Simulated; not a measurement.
# LaB2PdAu, r2SCAN: a self-consistent calculation at fixed positions

Program: an electronic-structure code (development build), plane waves with its own PAW datasets. The cell is a crystal's, with a point defect. It was generated, and needn't be a real material.

## Input

Lengths are in Å, energies in eV and positions fractional. Keys for the starting density, mixing and convergence are left out.

```yaml
crystal:
  lattice:
    - [0.001253, 4.082003, -0.007729]
    - [4.080429, 0.001253, -0.01045]
    - [2.053105, 2.0507, -4.802049]
  atoms:
    - { symbol: La, position: [0.978001, 0.990662, 0.037104] }
    - { symbol: B, position: [0.385986, 0.416966, 0.207586] }
    - { symbol: B, position: [0.557036, 0.59985, 0.793271] }
    - { symbol: Pd, position: [0.753595, 0.287954, 0.494848] }
    - { symbol: Au, position: [0.21682, 0.774613, 0.502895] }
kpoints:
  mp_grid: { grid: [5, 5, 4], shift: [0.5, 0.5, 0.0] }
magnetization:
  spin_polarized: false
scf:
  occupations: { method: fermi_dirac }
  lower_state_search: "off"
hamiltonian:
  pseudopotentials: { kind: paw }
  xc: r2scan
basis:
  ecutwfc: 500
```

## Result

- Free energy: -26727.4218 eV per cell, -5345.4844 eV per atom (its zero depends on the PAW datasets)
- Energy extrapolated to zero smearing: -26727.3652 eV per cell
- Valence electrons: 54
- k-points at the start of the run: 51
- Spin: not polarised

Electrons near each atom are the smooth valence density's integral over a sphere (radii in Å: La 1.40, B 1.15, Pd 1.40, Au 1.40). The spheres may overlap, only waves up to 11 Å⁻¹ are summed, and the values aren't ionic charges.

| Atom | Electrons |
|---|---|
| La 1 | 8.26 |
| B 2 | 2.53 |
| B 3 | 2.49 |
| Pd 4 | 17.41 |
| Au 5 | 18.03 |

Long-wave Fourier components of the smooth valence density, as its integral over the cell times exp(-iG·r), in electrons:

| h k l | d, Å | Re | Im |
|---|---|---|---|
| 0 0 1 | 4.793 | -22.5 | -1.87 |
| 0 1 1 | 3.761 | 3.14 | -1.18 |
| 1 0 1 | 3.761 | 0.45 | -0.96 |
| 1 0 0 | 3.751 | 5.58 | 0.20 |
| 0 1 0 | 3.748 | 1.39 | 0.99 |
| 1 1 1 | 2.887 | -16.2 | 2.35 |
| 1 -1 0 | 2.885 | -15.5 | -5.59 |
| 0 1 2 | 2.522 | 3.48 | -1.33 |
| 1 0 2 | 2.521 | 4.71 | -0.46 |
| 1 0 -1 | 2.511 | 0.24 | 0.68 |
| 0 1 -1 | 2.510 | 4.44 | 0.66 |
| 1 1 2 | 2.480 | 21.9 | -2.44 |
| 1 -1 -1 | 2.473 | 21.5 | 6.30 |
| 1 -1 1 | 2.471 | 21.5 | 5.33 |

This state isn't known to be the ground state.
